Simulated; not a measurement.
# H6Li2Yb2, PBE: a self-consistent calculation at fixed positions

Program: an electronic-structure code (development build), plane waves with its own PAW datasets. The cell is a known structure type with other elements put in, at an estimated volume. It was generated, and needn't be a real material.

## Input

Lengths are in Å, energies in eV and positions fractional. Keys for the starting density, mixing and convergence are left out.

```yaml
crystal:
  lattice:
    - [3.56316186, 0.0, 0.0]
    - [0.0, 7.12632372, 0.0]
    - [0.0, 0.0, 3.56316186]
  atoms:
    - { symbol: H, position: [0.5, 0.0, 0.0] }
    - { symbol: H, position: [0.5, 0.5, 0.0] }
    - { symbol: H, position: [0.0, 0.25, 0.0] }
    - { symbol: H, position: [0.0, 0.75, 0.0] }
    - { symbol: H, position: [0.0, 0.0, 0.5] }
    - { symbol: H, position: [0.0, 0.5, 0.5] }
    - { symbol: Li, position: [0.0, 0.0, 0.0] }
    - { symbol: Li, position: [0.0, 0.5, 0.0] }
    - { symbol: Yb, position: [0.5, 0.25, 0.5] }
    - { symbol: Yb, position: [0.5, 0.75, 0.5] }
kpoints:
  mp_grid: { grid: [5, 3, 5], shift: [0.0, 0.5, 0.0] }
magnetization:
  spin_polarized: false
scf:
  occupations: { method: gaussian, width: 0.0187 }
hamiltonian:
  pseudopotentials: { kind: paw }
  xc: pbe
basis:
  ecutwfc: 420
```

## Result

- Free energy: -28099.2265 eV per cell, -2809.9227 eV per atom (its zero depends on the PAW datasets)
- Energy extrapolated to zero smearing: -28099.2263 eV per cell
- Valence electrons: 60
- k-points at the start of the run: 12
- Spin: not polarised

Electrons near each atom are the smooth valence density's integral over a sphere (radii in Å: H 0.66, Li 1.40, Yb 1.40). The spheres may overlap, only waves up to 11 Å⁻¹ are summed, and the values aren't ionic charges.

| Atom | Electrons |
|---|---|
| H 1 | 0.67 |
| H 2 | 0.67 |
| H 3 | 0.67 |
| H 4 | 0.67 |
| H 5 | 0.67 |
| H 6 | 0.67 |
| Li 7 | 3.49 |
| Li 8 | 3.49 |
| Yb 9 | 22.08 |
| Yb 10 | 22.08 |

Long-wave Fourier components of the smooth valence density, as its integral over the cell times exp(-iG·r), in electrons:

| h k l | d, Å | Re | Im |
|---|---|---|---|
| 0 0 1 | 3.563 | -30.2 | 0.00 |
| 0 2 0 | 3.563 | -30.2 | 0.00 |
| 1 0 0 | 3.563 | -30.2 | 0.00 |
| 0 2 1 | 2.519 | 31.6 | 0.00 |
| 0 2 -1 | 2.519 | 31.6 | 0.00 |
| 1 0 1 | 2.519 | 31.5 | 0.00 |
| 1 0 -1 | 2.519 | 31.5 | 0.00 |
| 1 2 0 | 2.519 | 31.6 | 0.00 |
| 1 -2 0 | 2.519 | 31.6 | 0.00 |
| 1 2 1 | 2.057 | -24.6 | 0.00 |
| 1 2 -1 | 2.057 | -24.6 | 0.00 |
| 1 -2 1 | 2.057 | -24.6 | 0.00 |
| 1 -2 -1 | 2.057 | -24.6 | 0.00 |
| 0 0 2 | 1.782 | 26.0 | 0.00 |

This state isn't known to be the ground state.
